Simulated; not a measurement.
# K6Ag6As4, BLYP: a self-consistent calculation at fixed positions

Program: an electronic-structure code (development build), plane waves with its own PAW datasets. The cell is a slab in vacuum. It was generated, and needn't be a real material.

## Input

Lengths are in Å, energies in eV and positions fractional. Keys for the starting density, mixing and convergence are left out.

```yaml
crystal:
  lattice:
    - [6.034475, 0.0, 0.0]
    - [3.016512, 7.380574, 0.0]
    - [0.0, 0.0, 18.582794]
  atoms:
    - { symbol: K, position: [0.347488, 0.426309, 0.100458] }
    - { symbol: K, position: [0.971956, 0.229525, 0.355312] }
    - { symbol: Ag, position: [0.836723, 0.923955, 0.088703] }
    - { symbol: Ag, position: [0.463978, 0.802046, 0.369273] }
    - { symbol: Ag, position: [0.168677, 0.845381, 0.230558] }
    - { symbol: Ag, position: [0.744614, 0.693516, 0.486037] }
    - { symbol: Ag, position: [0.406447, 0.930415, 0.100191] }
    - { symbol: Ag, position: [0.953393, 0.792762, 0.367746] }
    - { symbol: K, position: [0.483887, 0.148909, 0.245115] }
    - { symbol: K, position: [0.103997, 0.952598, 0.535459] }
    - { symbol: K, position: [0.771151, 0.608781, 0.196644] }
    - { symbol: K, position: [0.353916, 0.405539, 0.461384] }
    - { symbol: As, position: [0.036294, 0.190124, 0.159845] }
    - { symbol: As, position: [0.566891, 0.00978, 0.427562] }
    - { symbol: As, position: [0.739236, 0.725743, 0.032504] }
    - { symbol: As, position: [0.324916, 0.548026, 0.302146] }
kpoints:
  mp_grid: { grid: [3, 3, 1], shift: [0.0, 0.0, 0.0] }
magnetization:
  spin_polarized: false
scf:
  occupations: { method: fermi_dirac }
  lower_state_search: "off"
hamiltonian:
  pseudopotentials: { kind: paw }
  xc: blyp
basis:
  ecutwfc: 420
```

## Result

- Free energy: -74364.1899 eV per cell, -4647.7619 eV per atom (its zero depends on the PAW datasets)
- Energy extrapolated to zero smearing: -74364.0405 eV per cell
- Valence electrons: 228
- k-points at the start of the run: 5
- Spin: not polarised

Electrons near each atom are the smooth valence density's integral over a sphere (radii in Å: K 1.40, Ag 1.40, As 1.40). The spheres may overlap, only waves up to 11 Å⁻¹ are summed, and the values aren't ionic charges.

| Atom | Electrons |
|---|---|
| K 1 | 7.80 |
| K 2 | 7.82 |
| Ag 3 | 18.28 |
| Ag 4 | 18.26 |
| Ag 5 | 18.03 |
| Ag 6 | 18.05 |
| Ag 7 | 18.18 |
| Ag 8 | 18.11 |
| K 9 | 7.89 |
| K 10 | 7.79 |
| K 11 | 7.88 |
| K 12 | 7.87 |
| As 13 | 13.94 |
| As 14 | 14.30 |
| As 15 | 14.29 |
| As 16 | 14.04 |

Long-wave Fourier components of the smooth valence density, as its integral over the cell times exp(-iG·r), in electrons:

| h k l | d, Å | Re | Im |
|---|---|---|---|
| 0 0 1 | 18.583 | -18.5 | -134 |
| 0 0 2 | 9.291 | 15.9 | -2.21 |
| 0 1 0 | 7.381 | 42.8 | 69.8 |
| 0 1 1 | 6.859 | 42.8 | -37.3 |
| 0 1 -1 | 6.859 | -23.0 | 11.0 |
| 0 0 3 | 6.194 | -10.9 | -57.0 |
| 0 1 2 | 5.779 | -7.56 | 2.62 |
| 0 1 -2 | 5.779 | 25.0 | 37.9 |
| 1 0 0 | 5.586 | -5.97 | 3.86 |
| 1 1 0 | 5.586 | -21.9 | -0.44 |
| 1 0 1 | 5.349 | -7.55 | 3.63 |
| 1 0 -1 | 5.349 | 23.6 | 0.98 |
| 1 1 1 | 5.349 | -0.06 | -8.76 |
| 1 1 -1 | 5.349 | -0.73 | -2.84 |

This state isn't known to be the ground state.
